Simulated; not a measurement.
# W4Al4B4, r2SCAN: a self-consistent calculation at fixed positions

Program: an electronic-structure code (development build), plane waves with its own PAW datasets. The cell is strained, with displaced atoms. It was generated, and needn't be a real material.

## Input

Lengths are in Å, energies in eV and positions fractional. Keys for the starting density, mixing and convergence are left out.

```yaml
crystal:
  lattice:
    - [3.228857, -0.031215, -0.035583]
    - [1.682217, -6.898908, 0.062201]
    - [0.068952, 0.071376, -6.234171]
  atoms:
    - { symbol: W, position: [0.906224, 0.183065, 0.380168] }
    - { symbol: W, position: [0.926963, 0.186564, 0.871335] }
    - { symbol: W, position: [0.096121, 0.809263, 0.13073] }
    - { symbol: W, position: [0.089797, 0.824108, 0.628316] }
    - { symbol: Al, position: [0.294485, 0.3972, 0.123869] }
    - { symbol: Al, position: [0.297599, 0.398206, 0.621587] }
    - { symbol: Al, position: [0.698912, 0.612524, 0.373259] }
    - { symbol: Al, position: [0.683773, 0.598658, 0.8733] }
    - { symbol: B, position: [0.459745, 0.067689, 0.124658] }
    - { symbol: B, position: [0.45207, 0.072989, 0.627606] }
    - { symbol: B, position: [0.539109, 0.919359, 0.374094] }
    - { symbol: B, position: [0.522236, 0.934692, 0.883974] }
kpoints:
  mp_grid: { grid: [6, 3, 3], shift: [0.5, 0.5, 0.0] }
magnetization:
  spin_polarized: false
scf:
  occupations: { method: fermi_dirac, width: 0.0299 }
  lower_state_search: "off"
hamiltonian:
  pseudopotentials: { kind: paw }
  xc: r2scan
basis:
  ecutwfc: 500
```

## Result

- Free energy: -44380.4291 eV per cell, -3698.3691 eV per atom (its zero depends on the PAW datasets)
- Energy extrapolated to zero smearing: -44380.4257 eV per cell
- Valence electrons: 80
- k-points at the start of the run: 27
- Spin: not polarised

Electrons near each atom are the smooth valence density's integral over a sphere (radii in Å: W 1.40, Al 1.40, B 1.15). The spheres may overlap, only waves up to 11 Å⁻¹ are summed, and the values aren't ionic charges.

| Atom | Electrons |
|---|---|
| W 1 | 12.74 |
| W 2 | 12.80 |
| W 3 | 12.80 |
| W 4 | 12.78 |
| Al 5 | 2.63 |
| Al 6 | 2.67 |
| Al 7 | 2.75 |
| Al 8 | 2.62 |
| B 9 | 3.29 |
| B 10 | 3.33 |
| B 11 | 3.32 |
| B 12 | 3.33 |

Long-wave Fourier components of the smooth valence density, as its integral over the cell times exp(-iG·r), in electrons:

| h k l | d, Å | Re | Im |
|---|---|---|---|
| 0 1 0 | 6.881 | 21.8 | 0.03 |
| 0 0 1 | 6.232 | -0.48 | 0.24 |
| 0 1 -1 | 4.674 | -2.00 | -0.21 |
| 0 1 1 | 4.566 | 0.32 | 0.91 |
| 0 2 0 | 3.441 | -18.0 | 0.20 |
| 1 1 0 | 3.156 | 19.1 | -1.23 |
| 1 0 0 | 3.129 | 19.8 | -1.13 |
| 0 0 2 | 3.116 | -0.61 | -0.01 |
| 0 2 -1 | 3.042 | 0.07 | -0.97 |
| 0 2 1 | 2.983 | -0.63 | 0.21 |
| 0 1 -2 | 2.864 | -22.4 | -0.69 |
| 1 1 1 | 2.835 | 0.18 | -0.35 |
| 1 0 1 | 2.827 | 0.19 | -0.27 |
| 0 1 2 | 2.814 | 21.6 | -0.93 |

This state isn't known to be the ground state.
